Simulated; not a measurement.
# BaAg2S2Hg, PBE: a self-consistent calculation at fixed positions

Program: an electronic-structure code (development build), plane waves with its own PAW datasets. The cell is a crystal's, with a point defect. It was generated, and needn't be a real material.

## Input

Lengths are in Å, energies in eV and positions fractional. Keys for the starting density, mixing and convergence are left out.

```yaml
crystal:
  lattice:
    - [4.992007, 0.029237, -0.073181]
    - [-2.470683, 4.023227, 0.00157]
    - [-0.120032, -0.066327, 7.939725]
  atoms:
    - { symbol: Ba, position: [0.993293, 0.075781, 0.980786] }
    - { symbol: Ag, position: [0.29606, 0.749497, 0.603939] }
    - { symbol: Ag, position: [0.72556, 0.362861, 0.413496] }
    - { symbol: S, position: [0.293525, 0.578253, 0.26359] }
    - { symbol: S, position: [0.64564, 0.325209, 0.726317] }
    - { symbol: Hg, position: [0.048156, 0.046316, 0.412248] }
kpoints:
  mp_grid: { grid: [4, 5, 3], shift: [0.0, 0.5, 0.5] }
magnetization:
  spin_polarized: false
scf:
  occupations: { method: fermi_dirac }
  lower_state_search: "off"
hamiltonian:
  pseudopotentials: { kind: paw }
  xc: pbe
basis:
  ecutwfc: 420
```

## Result

- Free energy: -36750.4594 eV per cell, -6125.0766 eV per atom (its zero depends on the PAW datasets)
- Energy extrapolated to zero smearing: -36750.4469 eV per cell
- Valence electrons: 80
- k-points at the start of the run: 31
- Spin: not polarised

Electrons near each atom are the smooth valence density's integral over a sphere (radii in Å: Ba 1.40, Ag 1.40, S 1.32, Hg 1.40). The spheres may overlap, only waves up to 11 Å⁻¹ are summed, and the values aren't ionic charges.

| Atom | Electrons |
|---|---|
| Ba 1 | 7.32 |
| Ag 2 | 17.98 |
| Ag 3 | 18.07 |
| S 4 | 5.28 |
| S 5 | 5.24 |
| Hg 6 | 18.74 |

Long-wave Fourier components of the smooth valence density, as its integral over the cell times exp(-iG·r), in electrons:

| h k l | d, Å | Re | Im |
|---|---|---|---|
| 0 0 1 | 7.936 | -38.3 | -7.16 |
| 1 0 0 | 4.267 | 10.1 | -4.61 |
| 1 -1 0 | 4.223 | -6.83 | -4.38 |
| 0 1 0 | 4.037 | 4.23 | -4.72 |
| 0 0 2 | 3.968 | 15.0 | 13.0 |
| 1 0 -1 | 3.813 | -8.72 | 11.9 |
| 1 -1 -1 | 3.753 | 12.8 | 20.3 |
| 1 0 1 | 3.706 | 5.51 | -6.77 |
| 1 -1 1 | 3.703 | 9.02 | -2.64 |
| 0 1 -1 | 3.623 | 12.1 | -0.02 |
| 0 1 1 | 3.574 | -10.6 | -0.86 |
| 1 0 -2 | 2.957 | 27.3 | -11.8 |
| 1 -1 -2 | 2.916 | -7.55 | -18.3 |
| 1 -1 2 | 2.869 | 13.3 | 13.6 |

This state isn't known to be the ground state.
